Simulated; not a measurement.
# Mn8, PBE: a self-consistent calculation at fixed positions

Program: an electronic-structure code (development build), plane waves with its own PAW datasets. The cell is a known structure type with other elements put in, at an estimated volume. It was generated, and needn't be a real material.

## Input

Lengths are in Å, energies in eV and positions fractional. Keys for the starting density, mixing and convergence are left out.

```yaml
crystal:
  lattice:
    - [6.537677, 6.537677, 0.0]
    - [6.537677, -6.537677, 0.0]
    - [0.0, 0.0, 6.537677]
  atoms:
    - { symbol: Mn, position: [0.0, 0.0, 0.0], spin: 4.5 }
    - { symbol: Mn, position: [0.5, 0.5, 0.0], spin: 4.5 }
    - { symbol: Mn, position: [0.25, 0.25, 0.5], spin: 4.5 }
    - { symbol: Mn, position: [0.75, 0.75, 0.5], spin: 4.5 }
    - { symbol: Mn, position: [0.0, 0.5, 0.0], spin: 4.5 }
    - { symbol: Mn, position: [0.5, 0.0, 0.0], spin: 4.5 }
    - { symbol: Mn, position: [0.25, 0.75, 0.5], spin: 4.5 }
    - { symbol: Mn, position: [0.75, 0.25, 0.5], spin: 4.5 }
kpoints:
  mp_grid: { grid: [2, 2, 3], shift: [0.0, 0.0, 0.5] }
magnetization:
  spin_polarized: true
scf:
  occupations: { method: methfessel_paxton, width: 0.0104 }
hamiltonian:
  pseudopotentials: { kind: paw }
  xc: pbe
basis:
  ecutwfc: 420
```

## Result

- Free energy: -31163.5409 eV per cell, -3895.4426 eV per atom (its zero depends on the PAW datasets)
- Energy extrapolated to zero smearing: -31163.5408 eV per cell
- Valence electrons: 120
- k-points at the start of the run: 6
- Spin: collinear
- Total spin moment of the cell: about 40.0 μB

Electrons near each atom are the smooth valence density's integral over a sphere (radii in Å: Mn 1.40). The spheres may overlap, only waves up to 11 Å⁻¹ are summed, and the values aren't ionic charges. The spin moments are the program's own, from other spheres that don't overlap.

| Atom | Electrons | Spin moment, μB |
|---|---|---|
| Mn 1 | 13.52 | 5.03 |
| Mn 2 | 13.52 | 5.03 |
| Mn 3 | 13.52 | 5.03 |
| Mn 4 | 13.52 | 5.03 |
| Mn 5 | 13.52 | 5.03 |
| Mn 6 | 13.52 | 5.03 |
| Mn 7 | 13.52 | 5.03 |
| Mn 8 | 13.52 | 5.03 |

Long-wave Fourier components of the smooth valence density, as its integral over the cell times exp(-iG·r), in electrons:

| h k l | d, Å | Re | Im |
|---|---|---|---|
| 2 0 1 | 3.775 | 91.8 | 0.00 |
| 2 0 -1 | 3.775 | 91.8 | 0.00 |
| 0 2 1 | 3.775 | 91.8 | 0.00 |
| 0 2 -1 | 3.775 | 91.8 | 0.00 |
| 2 2 0 | 3.269 | 85.9 | 0.00 |
| 0 0 2 | 3.269 | 85.9 | 0.00 |
| 2 -2 0 | 3.269 | 85.9 | 0.00 |

This state isn't known to be the ground state.
